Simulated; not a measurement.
# Bi2Al2Cl2, PBE: a self-consistent calculation at fixed positions

Program: an electronic-structure code (development build), plane waves with its own PAW datasets. The cell is a known structure type with other elements put in, then strained and with its atoms displaced. It was generated, and needn't be a real material.

## Input

Lengths are in Å, energies in eV and positions fractional. Keys for the starting density, mixing and convergence are left out.

```yaml
crystal:
  lattice:
    - [4.547997, 0.052054, -0.097659]
    - [0.052054, 4.670232, -0.006926]
    - [-0.15956, -0.011316, 7.300878]
  atoms:
    - { symbol: Bi, position: [0.015732, 0.502447, 0.21196] }
    - { symbol: Bi, position: [0.513133, 0.00266, 0.792536] }
    - { symbol: Al, position: [0.008746, 0.994115, 0.003176] }
    - { symbol: Al, position: [0.501937, 0.508717, 0.007727] }
    - { symbol: Cl, position: [0.989711, 0.505411, 0.640117] }
    - { symbol: Cl, position: [0.511034, 0.004475, 0.348322] }
kpoints:
  mp_grid: { grid: [4, 4, 3], shift: [0.0, 0.5, 0.0] }
magnetization:
  spin_polarized: false
scf:
  occupations: { method: fermi_dirac }
  lower_state_search: "off"
hamiltonian:
  pseudopotentials: { kind: paw }
  xc: pbe
basis:
  ecutwfc: 420
```

## Result

- Free energy: -28027.2914 eV per cell, -4671.2152 eV per atom (its zero depends on the PAW datasets)
- Energy extrapolated to zero smearing: -28027.2092 eV per cell
- Valence electrons: 50
- k-points at the start of the run: 24
- Spin: not polarised

Electrons near each atom are the smooth valence density's integral over a sphere (radii in Å: Bi 1.40, Al 1.40, Cl 1.28). The spheres may overlap, only waves up to 11 Å⁻¹ are summed, and the values aren't ionic charges.

| Atom | Electrons |
|---|---|
| Bi 1 | 12.88 |
| Bi 2 | 12.86 |
| Al 3 | 2.00 |
| Al 4 | 2.00 |
| Cl 5 | 6.11 |
| Cl 6 | 6.12 |

Long-wave Fourier components of the smooth valence density, as its integral over the cell times exp(-iG·r), in electrons:

| h k l | d, Å | Re | Im |
|---|---|---|---|
| 0 0 1 | 7.296 | 3.36 | -0.52 |
| 0 1 0 | 4.669 | 0.01 | 0.15 |
| 1 0 0 | 4.544 | -0.02 | 0.48 |
| 0 1 -1 | 3.937 | 0.47 | -11.8 |
| 1 0 -1 | 3.934 | 1.16 | 11.2 |
| 0 1 1 | 3.929 | 0.63 | 11.9 |
| 1 0 1 | 3.784 | -2.20 | -11.8 |
| 0 0 2 | 3.648 | -16.9 | 0.15 |
| 1 1 0 | 3.294 | -23.8 | 2.05 |
| 1 -1 0 | 3.220 | -23.4 | 1.01 |
| 1 1 -1 | 3.040 | 0.76 | 0.11 |
| 1 -1 -1 | 2.978 | 0.59 | 0.23 |
| 1 1 1 | 2.966 | 1.54 | 0.43 |
| 1 -1 1 | 2.915 | 1.45 | 0.59 |

This state isn't known to be the ground state.
